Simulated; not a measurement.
# O2NaMn, a composed functional: a self-consistent calculation at fixed positions

Program: an electronic-structure code (development build), plane waves with its own PAW datasets. The cell is strained, with displaced atoms. It was generated, and needn't be a real material.

## Input

Lengths are in Å, energies in eV and positions fractional. Keys for the starting density, mixing and convergence are left out.

```yaml
crystal:
  lattice:
    - [-0.033102, 2.988343, 0.002743]
    - [2.842744, -1.526752, -0.02753]
    - [-0.539174, 1.495667, -5.420426]
  atoms:
    - { symbol: O, position: [0.356202, 0.802734, 0.247552], spin: 0.0 }
    - { symbol: O, position: [0.793299, 0.195914, 0.762993], spin: 0.0 }
    - { symbol: Na, position: [0.522101, 0.440127, 0.522622], spin: 0.0 }
    - { symbol: Mn, position: [0.964574, 0.978348, 0.960875], spin: 4.5 }
kpoints:
  mp_grid: { grid: [4, 4, 2], shift: [0, 0, 0] }
magnetization:
  spin_polarized: true
scf:
  occupations: { method: cold, width: 0.186 }
hamiltonian:
  pseudopotentials: { kind: paw }
  xc:
    exchange: pbe
    correlation: pbe
    exx: { coeff: 0.319, omega: 0.261 }
basis:
  ecutwfc: 420
```

## Result

The hybrid ran on the mesh above. Its free energy and density were then corrected to a 7×6×4 mesh, by adding the change that a PBE run showed between the two meshes.

- Free energy: -6519.2856 eV per cell, -1629.8214 eV per atom (its zero depends on the PAW datasets)
- Valence electrons: 36
- k-points at the start of the run: 20
- Spin: collinear
- Total spin moment of the cell: about 4.0 μB

Electrons near each atom are the smooth valence density's integral over a sphere (radii in Å: O 0.95, Na 1.40, Mn 1.40). The spheres may overlap, only waves up to 11 Å⁻¹ are summed, and the values aren't ionic charges. The spin moments are the program's own, from other spheres that don't overlap.

| Atom | Electrons | Spin moment, μB |
|---|---|---|
| O 1 | 5.58 | -0.06 |
| O 2 | 5.82 | 0.07 |
| Na 3 | 8.71 | 0.00 |
| Mn 4 | 14.69 | 3.18 |

Long-wave Fourier components of the smooth valence density, as the integral over the cell of the density times exp(-iG·r), in electrons:

| h k l | d, Å | Re | Im |
|---|---|---|---|
| 0 0 1 | 5.426 | 5.18 | 4.14 |
| 0 1 0 | 2.815 | 6.53 | -1.11 |
| 0 0 2 | 2.713 | 6.15 | 3.30 |
| 1 -1 1 | 2.612 | 2.46 | 7.61 |
| 0 1 -1 | 2.592 | 7.16 | 1.79 |
| 1 0 0 | 2.567 | 1.42 | 3.70 |
| 1 -1 0 | 2.564 | 7.57 | 1.43 |
| 1 0 1 | 2.518 | 7.22 | 6.20 |
| 0 1 1 | 2.415 | 21.3 | 4.52 |
| 1 -1 2 | 2.187 | 16.5 | -3.01 |
| 1 0 -1 | 2.162 | 19.6 | -2.93 |
| 1 -1 -1 | 2.106 | 3.18 | 0.59 |
| 1 0 2 | 2.079 | 1.35 | 7.02 |
| 0 1 -2 | 2.044 | 0.31 | -6.18 |

This state isn't known to be the ground state. The atoms' spin moments are those before the correction to the finer mesh.
